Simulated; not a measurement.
# BiGa5Ir, PBE: a self-consistent calculation at fixed positions

Program: an electronic-structure code (development build), plane waves with its own PAW datasets. The cell is a known structure type with other elements put in, at an estimated volume. It was generated, and needn't be a real material.

## Input

Lengths are in Å, energies in eV and positions fractional. Keys for the starting density, mixing and convergence are left out.

```yaml
crystal:
  lattice:
    - [4.432459, 0.0, 0.0]
    - [0.0, 4.432459, 0.0]
    - [0.0, 0.0, 6.925397]
  atoms:
    - { symbol: Bi, position: [0.0, 0.0, 0.0] }
    - { symbol: Ga, position: [0.0, 0.5, 0.313] }
    - { symbol: Ga, position: [0.5, 0.0, 0.313] }
    - { symbol: Ga, position: [0.0, 0.5, 0.687] }
    - { symbol: Ga, position: [0.5, 0.0, 0.687] }
    - { symbol: Ga, position: [0.5, 0.5, 0.0] }
    - { symbol: Ir, position: [0.0, 0.0, 0.5] }
kpoints:
  mp_grid: { grid: [4, 4, 3], shift: [0.5, 0.5, 0.5] }
magnetization:
  spin_polarized: false
scf:
  occupations: { method: fermi_dirac }
  lower_state_search: "off"
hamiltonian:
  pseudopotentials: { kind: paw }
  xc: pbe
basis:
  ecutwfc: 420
```

## Result

- Free energy: -43246.9774 eV per cell, -6178.1396 eV per atom (its zero depends on the PAW datasets)
- Energy extrapolated to zero smearing: -43246.9290 eV per cell
- Valence electrons: 97
- k-points at the start of the run: 6
- Spin: not polarised

Electrons near each atom are the smooth valence density's integral over a sphere (radii in Å: Bi 1.40, Ga 1.40, Ir 1.40). The spheres may overlap, only waves up to 11 Å⁻¹ are summed, and the values aren't ionic charges.

| Atom | Electrons |
|---|---|
| Bi 1 | 12.83 |
| Ga 2 | 12.06 |
| Ga 3 | 12.06 |
| Ga 4 | 12.06 |
| Ga 5 | 12.06 |
| Ga 6 | 11.87 |
| Ir 7 | 16.18 |

Long-wave Fourier components of the smooth valence density, as its integral over the cell times exp(-iG·r), in electrons:

| h k l | d, Å | Re | Im |
|---|---|---|---|
| 0 0 1 | 6.925 | -8.74 | 0.00 |
| 0 1 0 | 4.433 | 13.3 | 0.00 |
| 1 0 0 | 4.433 | 13.3 | 0.00 |
| 0 1 1 | 3.733 | -12.5 | 0.00 |
| 0 1 -1 | 3.733 | -12.5 | 0.00 |
| 1 0 1 | 3.733 | -12.5 | 0.00 |
| 1 0 -1 | 3.733 | -12.5 | 0.00 |
| 0 0 2 | 3.463 | 2.79 | 0.00 |
| 1 1 0 | 3.134 | -9.23 | 0.00 |
| 1 -1 0 | 3.134 | -9.23 | 0.00 |
| 1 1 1 | 2.855 | 20.4 | 0.00 |
| 1 1 -1 | 2.855 | 20.4 | 0.00 |
| 1 -1 1 | 2.855 | 20.4 | 0.00 |
| 1 -1 -1 | 2.855 | 20.4 | 0.00 |

This state isn't known to be the ground state.
